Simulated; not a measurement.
# Rb2Cu2Np2S6, r2SCAN: a self-consistent calculation at fixed positions

Program: an electronic-structure code (development build), plane waves with its own PAW datasets. The cell matches entry 4303823 of the Crystallography Open Database, at 1.049 times its volume per atom.

## Input

Lengths are in Å, energies in eV and positions fractional. Keys for the starting density, mixing and convergence are left out.

```yaml
crystal:
  lattice:
    - [4.025463, 0.0, 0.0]
    - [2.012732, -7.30087, 0.0]
    - [0.0, 0.0, -10.38649]
  atoms:
    - { symbol: Rb, position: [0.7418, 0.5164, 0.75] }
    - { symbol: Rb, position: [0.2582, 0.4836, 0.25] }
    - { symbol: Cu, position: [0.46517, 0.06966, 0.75] }
    - { symbol: Cu, position: [0.53483, 0.93034, 0.25] }
    - { symbol: Np, position: [0.0, 0.0, 0.0] }
    - { symbol: Np, position: [0.0, 0.0, 0.5] }
    - { symbol: S, position: [0.05873, 0.88254, 0.75] }
    - { symbol: S, position: [0.94127, 0.11746, 0.25] }
    - { symbol: S, position: [0.37895, 0.2421, 0.94161] }
    - { symbol: S, position: [0.62105, 0.7579, 0.44161] }
    - { symbol: S, position: [0.62105, 0.7579, 0.05839] }
    - { symbol: S, position: [0.37895, 0.2421, 0.55839] }
kpoints:
  mp_grid: { grid: [5, 3, 2], shift: [0.0, 0.5, 0.5] }
magnetization:
  spin_polarized: false
scf:
  occupations: { method: fermi_dirac }
  lower_state_search: standard
hamiltonian:
  pseudopotentials: { kind: paw }
  xc: r2scan
basis:
  ecutwfc: 500
```

## Result

- Free energy: -54411.9718 eV per cell, -4534.3310 eV per atom (its zero depends on the PAW datasets)
- Energy extrapolated to zero smearing: -54411.7371 eV per cell
- Valence electrons: 122
- k-points at the start of the run: 8
- Spin: not polarised

Electrons near each atom are the smooth valence density's integral over a sphere (radii in Å: Rb 1.40, Cu 1.40, Np 1.40, S 1.32). The spheres may overlap, only waves up to 11 Å⁻¹ are summed, and the values aren't ionic charges.

| Atom | Electrons |
|---|---|
| Rb 1 | 7.46 |
| Rb 2 | 7.46 |
| Cu 3 | 18.60 |
| Cu 4 | 18.60 |
| Np 5 | 12.00 |
| Np 6 | 12.00 |
| S 7 | 5.45 |
| S 8 | 5.45 |
| S 9 | 5.39 |
| S 10 | 5.39 |
| S 11 | 5.39 |
| S 12 | 5.39 |

Long-wave Fourier components of the smooth valence density, as the integral over the cell of the density times exp(-iG·r), in electrons:

| h k l | d, Å | Re | Im |
|---|---|---|---|
| 0 1 0 | 7.301 | 51.7 | 0.00 |
| 0 1 1 | 5.973 | 13.9 | 0.00 |
| 0 1 -1 | 5.973 | -13.9 | 0.00 |
| 0 0 2 | 5.193 | -21.2 | 0.00 |
| 0 1 2 | 4.232 | -4.70 | 0.00 |
| 0 1 -2 | 4.232 | -4.70 | 0.00 |
| 1 0 0 | 3.881 | -18.4 | 0.00 |
| 1 1 0 | 3.881 | -18.4 | 0.00 |
| 0 2 0 | 3.650 | 33.3 | 0.00 |
| 1 0 1 | 3.635 | 2.49 | 0.00 |
| 1 0 -1 | 3.635 | -2.49 | 0.00 |
| 1 1 1 | 3.635 | -2.49 | 0.00 |
| 1 1 -1 | 3.635 | 2.49 | 0.00 |
| 0 2 1 | 3.444 | 19.6 | 0.00 |

This state isn't known to be the ground state.
